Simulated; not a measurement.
# Eu2As2Mn2F2, PBE: a self-consistent calculation at fixed positions

Program: an electronic-structure code (development build), plane waves with its own PAW datasets. The cell is strained, with displaced atoms. It was generated, and needn't be a real material.

## Input

Lengths are in Å, energies in eV and positions fractional. Keys for the starting density, mixing and convergence are left out.

```yaml
crystal:
  lattice:
    - [4.222626, 0.052776, 0.045543]
    - [0.052776, 4.165965, 0.045771]
    - [0.100357, 0.100859, 9.027119]
  atoms:
    - { symbol: Eu, position: [0.503982, 0.986713, 0.353434], spin: 7.0 }
    - { symbol: Eu, position: [0.944461, 0.423273, 0.656769], spin: 7.0 }
    - { symbol: As, position: [0.991313, 0.396127, 0.175574] }
    - { symbol: As, position: [0.403466, 0.011352, 0.800383] }
    - { symbol: Mn, position: [0.016005, 0.909264, 0.024501], spin: 4.5 }
    - { symbol: Mn, position: [0.597163, 0.582771, 0.98094], spin: 4.5 }
    - { symbol: F, position: [0.536846, 0.47764, 0.534668] }
    - { symbol: F, position: [0.991546, 0.003093, 0.502222] }
kpoints:
  mp_grid: { grid: [4, 4, 2], shift: [0.5, 0.0, 0.0] }
magnetization:
  spin_polarized: true
scf:
  occupations: { method: fermi_dirac }
hamiltonian:
  pseudopotentials: { kind: paw }
  xc: pbe
basis:
  ecutwfc: 420
```

## Result

- Free energy: -36666.5613 eV per cell, -4583.3202 eV per atom (its zero depends on the PAW datasets)
- Energy extrapolated to zero smearing: -36666.4515 eV per cell
- Valence electrons: 108
- k-points at the start of the run: 16
- Spin: collinear
- Total spin moment of the cell: about 13.7 μB

Electrons near each atom are the smooth valence density's integral over a sphere (radii in Å: Eu 1.40, As 1.40, Mn 1.40, F 0.96). The spheres may overlap, only waves up to 11 Å⁻¹ are summed, and the values aren't ionic charges. The spin moments are the program's own, from other spheres that don't overlap.

| Atom | Electrons | Spin moment, μB |
|---|---|---|
| Eu 1 | 14.74 | 6.62 |
| Eu 2 | 14.93 | 6.25 |
| As 3 | 14.20 | -0.02 |
| As 4 | 14.11 | -0.01 |
| Mn 5 | 14.34 | 3.24 |
| Mn 6 | 14.24 | -3.20 |
| F 7 | 6.76 | 0.00 |
| F 8 | 6.73 | -0.01 |

Long-wave Fourier components of the smooth valence density, as its integral over the cell times exp(-iG·r), in electrons:

| h k l | d, Å | Re | Im |
|---|---|---|---|
| 0 0 1 | 9.024 | 7.62 | 2.53 |
| 0 0 2 | 4.512 | 10.2 | -5.79 |
| 1 0 0 | 4.221 | 3.71 | 5.85 |
| 0 1 0 | 4.164 | 3.58 | -1.23 |
| 1 0 1 | 3.855 | 7.47 | -5.46 |
| 0 1 1 | 3.813 | -2.21 | 9.49 |
| 1 0 -1 | 3.792 | 2.41 | 4.87 |
| 0 1 -1 | 3.750 | -2.57 | 14.4 |
| 1 0 2 | 3.116 | 7.66 | -25.4 |
| 0 1 2 | 3.094 | -12.0 | 43.4 |
| 1 0 -2 | 3.050 | -3.58 | 43.5 |
| 0 1 -2 | 3.027 | 6.92 | -11.8 |
| 0 0 3 | 3.008 | 9.63 | -3.41 |
| 1 1 0 | 3.002 | -8.17 | -24.5 |

This state isn't known to be the ground state.
